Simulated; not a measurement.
# SrCo2As2O8, r2SCAN: a self-consistent calculation at fixed positions

Program: an electronic-structure code (development build), plane waves with its own PAW datasets. The cell is a known structure type with other elements put in, then strained and with its atoms displaced. It was generated, and needn't be a real material.

## Input

Lengths are in Å, energies in eV and positions fractional. Keys for the starting density, mixing and convergence are left out.

```yaml
crystal:
  lattice:
    - [4.927089, -0.020858, -0.023783]
    - [-2.481608, 4.340354, 0.011501]
    - [-0.025151, -2.887319, 7.877469]
  atoms:
    - { symbol: Sr, position: [0.031554, 0.035725, 0.998917] }
    - { symbol: Co, position: [0.10955, 0.288054, 0.505325] }
    - { symbol: Co, position: [0.839703, 0.656298, 0.48062] }
    - { symbol: As, position: [0.468814, 0.869999, 0.285835] }
    - { symbol: As, position: [0.553219, 0.129089, 0.713021] }
    - { symbol: O, position: [0.346135, 0.730648, 0.055036] }
    - { symbol: O, position: [0.604949, 0.308954, 0.96154] }
    - { symbol: O, position: [0.106437, 0.559671, 0.337251] }
    - { symbol: O, position: [0.791968, 0.933454, 0.345254] }
    - { symbol: O, position: [0.39527, 0.178784, 0.335512] }
    - { symbol: O, position: [0.829788, 0.400544, 0.648202] }
    - { symbol: O, position: [0.221032, 0.060829, 0.63757] }
    - { symbol: O, position: [0.565754, 0.805315, 0.647473] }
kpoints:
  mp_grid: { grid: [4, 5, 3], shift: [0.5, 0.0, 0.5] }
magnetization:
  spin_polarized: false
scf:
  occupations: { method: fermi_dirac, width: 0.0167 }
  lower_state_search: "off"
hamiltonian:
  pseudopotentials: { kind: paw }
  xc: r2scan
basis:
  ecutwfc: 500
```

## Result

- Free energy: -28089.5746 eV per cell, -2160.7365 eV per atom (its zero depends on the PAW datasets)
- Energy extrapolated to zero smearing: -28089.5698 eV per cell
- Valence electrons: 122
- k-points at the start of the run: 30
- Spin: not polarised

Electrons near each atom are the smooth valence density's integral over a sphere (radii in Å: Sr 1.40, Co 1.39, As 1.40, O 0.95). The spheres may overlap, only waves up to 11 Å⁻¹ are summed, and the values aren't ionic charges.

| Atom | Electrons |
|---|---|
| Sr 1 | 7.89 |
| Co 2 | 16.97 |
| Co 3 | 16.71 |
| As 4 | 16.79 |
| As 5 | 17.46 |
| O 6 | 5.62 |
| O 7 | 5.55 |
| O 8 | 5.70 |
| O 9 | 6.13 |
| O 10 | 5.78 |
| O 11 | 5.92 |
| O 12 | 5.99 |
| O 13 | 5.92 |

Long-wave Fourier components of the smooth valence density, as its integral over the cell times exp(-iG·r), in electrons:

| h k l | d, Å | Re | Im |
|---|---|---|---|
| 0 0 1 | 7.877 | -38.3 | -2.98 |
| 0 1 -1 | 4.259 | -12.4 | 0.52 |
| 1 -1 0 | 4.235 | -9.29 | -1.22 |
| 1 0 0 | 4.193 | -4.80 | 2.28 |
| 0 1 0 | 4.065 | 12.4 | -3.74 |
| 1 -1 1 | 4.028 | 7.65 | -2.02 |
| 1 0 -1 | 4.024 | -5.17 | -3.26 |
| 0 0 2 | 3.938 | 11.5 | 0.33 |
| 0 1 -2 | 3.493 | -16.1 | -0.94 |
| 1 -1 -1 | 3.489 | -17.8 | -0.01 |
| 1 0 1 | 3.445 | -22.4 | -7.30 |
| 0 1 1 | 3.192 | 25.0 | 1.87 |
| 1 0 -2 | 3.180 | 36.1 | -3.32 |
| 1 -1 2 | 3.167 | 29.4 | 1.69 |

This state isn't known to be the ground state.
